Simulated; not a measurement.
# Sc2O4Mn2, r2SCAN +U: a self-consistent calculation at fixed positions

Program: an electronic-structure code (development build), plane waves with its own PAW datasets. The cell is a known structure type with other elements put in, at an estimated volume. It was generated, and needn't be a real material.

## Input

Lengths are in Å, energies in eV and positions fractional. Keys for the starting density, mixing and convergence are left out.

```yaml
crystal:
  lattice:
    - [0.0, 3.68330978, 5.65088727]
    - [-1.5949243, 2.76248506, 0.0]
    - [3.1898486, 1.84166033, -5.65088727]
  atoms:
    - { symbol: Sc, position: [0.0, 0.0, 0.5] }
    - { symbol: Sc, position: [0.5, 0.0, 0.0] }
    - { symbol: O, position: [0.2104, 0.7896, 0.8948] }
    - { symbol: O, position: [0.7104, 0.7896, 0.3948] }
    - { symbol: O, position: [0.2896, 0.2104, 0.6052] }
    - { symbol: O, position: [0.7896, 0.2104, 0.1052] }
    - { symbol: Mn, position: [0.0, 0.0, 0.0] }
    - { symbol: Mn, position: [0.5, 0.0, 0.5] }
kpoints:
  mp_grid: { grid: [4, 7, 4], shift: [0.5, 0.0, 0.5] }
magnetization:
  spin_polarized: true
scf:
  occupations: { method: methfessel_paxton, width: 0.0479 }
hamiltonian:
  pseudopotentials: { kind: paw }
  xc: r2scan
  hubbard:
    projectors: all-electron-ortho-atomic
    sites: [{ species: Mn, l: d, u: 4.73, j: 0.56 }]
basis:
  ecutwfc: 500
```

## Result

- Free energy: -14371.9734 eV per cell, -1796.4967 eV per atom (its zero depends on the PAW datasets)
- Energy extrapolated to zero smearing: -14371.9734 eV per cell
- Valence electrons: 76
- k-points at the start of the run: 56
- Spin: collinear
- Total spin moment of the cell: about 8.0 μB

Electrons near each atom are the smooth valence density's integral over a sphere (radii in Å: Sc 1.40, O 0.95, Mn 1.40). The spheres may overlap, only waves up to 11 Å⁻¹ are summed, and the values aren't ionic charges. The spin moments are the program's own, from other spheres that don't overlap.

| Atom | Electrons | Spin moment, μB |
|---|---|---|
| Sc 1 | 10.05 | -0.03 |
| Sc 2 | 10.05 | -0.03 |
| O 3 | 5.88 | -0.01 |
| O 4 | 5.88 | -0.01 |
| O 5 | 5.88 | -0.01 |
| O 6 | 5.88 | -0.01 |
| Mn 7 | 15.03 | 3.38 |
| Mn 8 | 15.03 | 3.38 |

Long-wave Fourier components of the smooth valence density, as its integral over the cell times exp(-iG·r), in electrons:

| h k l | d, Å | Re | Im |
|---|---|---|---|
| 1 0 -1 | 5.651 | -0.50 | 0.00 |
| 2 0 -2 | 2.825 | 20.2 | 0.00 |
| 1 0 1 | 2.727 | 21.2 | 0.00 |
| 1 1 1 | 2.727 | 21.2 | 0.00 |
| 1 1 -1 | 2.727 | 21.3 | 0.00 |
| 0 0 2 | 2.627 | 34.1 | 0.00 |
| 2 1 0 | 2.627 | 34.1 | 0.00 |
| 0 1 0 | 2.627 | 34.1 | 0.00 |
| 2 0 0 | 2.314 | 14.0 | 0.00 |
| 0 1 2 | 2.314 | 14.0 | 0.00 |
| 2 1 -2 | 2.314 | 14.0 | 0.00 |
| 1 0 -3 | 2.142 | -6.16 | 0.00 |
| 1 -1 -1 | 2.142 | -6.16 | 0.00 |
| 3 1 -1 | 2.142 | -6.17 | 0.00 |

This state isn't known to be the ground state.
